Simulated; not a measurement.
# O6Na4K2B2, a composed functional: a self-consistent calculation at fixed positions

Program: an electronic-structure code (development build), plane waves with its own PAW datasets. The cell is strained, with displaced atoms. It was generated, and needn't be a real material.

## Input

Lengths are in Å, energies in eV and positions fractional. Keys for the starting density, mixing and convergence are left out.

```yaml
crystal:
  lattice:
    - [6.121187, 0.02674, -0.030538]
    - [0.024805, 5.639417, -0.022199]
    - [-0.028156, -0.022064, 5.602431]
  atoms:
    - { symbol: O, position: [0.250845, 0.750833, 0.038678] }
    - { symbol: O, position: [0.742496, 0.246202, 0.948788] }
    - { symbol: Na, position: [0.467734, 0.756667, 0.369201] }
    - { symbol: Na, position: [0.019556, 0.759341, 0.384889] }
    - { symbol: Na, position: [0.988058, 0.258201, 0.646279] }
    - { symbol: Na, position: [0.520352, 0.256336, 0.631016] }
    - { symbol: O, position: [0.233644, 0.962774, 0.63974] }
    - { symbol: O, position: [0.251025, 0.532837, 0.651093] }
    - { symbol: O, position: [0.75013, 0.012585, 0.367138] }
    - { symbol: O, position: [0.742295, 0.455716, 0.31834] }
    - { symbol: K, position: [0.753264, 0.768323, 0.922001] }
    - { symbol: K, position: [0.245506, 0.259723, 0.076938] }
    - { symbol: B, position: [0.239686, 0.772712, 0.798118] }
    - { symbol: B, position: [0.735058, 0.256864, 0.199411] }
kpoints:
  mp_grid: { grid: [3, 3, 3], shift: [0.5, 0.5, 0.0] }
magnetization:
  spin_polarized: false
scf:
  occupations: { method: fermi_dirac }
  lower_state_search: "off"
hamiltonian:
  pseudopotentials: { kind: paw }
  xc: { exchange: slater, correlation: pbe }
basis:
  ecutwfc: 420
```

## Result

- Free energy: -12358.1043 eV per cell, -882.7217 eV per atom (its zero depends on the PAW datasets)
- Energy extrapolated to zero smearing: -12358.1043 eV per cell
- Valence electrons: 96
- k-points at the start of the run: 14
- Spin: not polarised

Electrons near each atom are the smooth valence density's integral over a sphere (radii in Å: O 0.95, Na 1.40, K 1.40, B 1.15). The spheres may overlap, only waves up to 11 Å⁻¹ are summed, and the values aren't ionic charges.

| Atom | Electrons |
|---|---|
| O 1 | 5.78 |
| O 2 | 5.74 |
| Na 3 | 8.53 |
| Na 4 | 8.58 |
| Na 5 | 8.54 |
| Na 6 | 8.52 |
| O 7 | 5.77 |
| O 8 | 5.64 |
| O 9 | 5.58 |
| O 10 | 5.83 |
| K 11 | 7.85 |
| K 12 | 7.84 |
| B 13 | 4.76 |
| B 14 | 4.80 |

Long-wave Fourier components of the smooth valence density, as its integral over the cell times exp(-iG·r), in electrons:

| h k l | d, Å | Re | Im |
|---|---|---|---|
| 1 0 0 | 6.121 | 0.42 | -0.94 |
| 0 1 0 | 5.639 | 1.05 | 0.42 |
| 0 0 1 | 5.602 | -9.77 | 1.19 |
| 1 1 0 | 4.165 | 10.5 | 1.74 |
| 1 0 -1 | 4.153 | -9.11 | -0.41 |
| 1 -1 0 | 4.129 | -8.64 | 0.37 |
| 1 0 1 | 4.112 | 8.48 | 3.04 |
| 0 1 -1 | 3.990 | -13.6 | -1.77 |
| 0 1 1 | 3.959 | 11.0 | -1.31 |
| 1 1 -1 | 3.363 | -3.58 | -1.08 |
| 1 -1 -1 | 3.326 | 4.59 | 0.68 |
| 1 1 1 | 3.323 | -5.92 | -0.97 |
| 1 -1 1 | 3.322 | 2.90 | 0.84 |
| 2 0 0 | 3.060 | -14.3 | -1.86 |

This state isn't known to be the ground state.
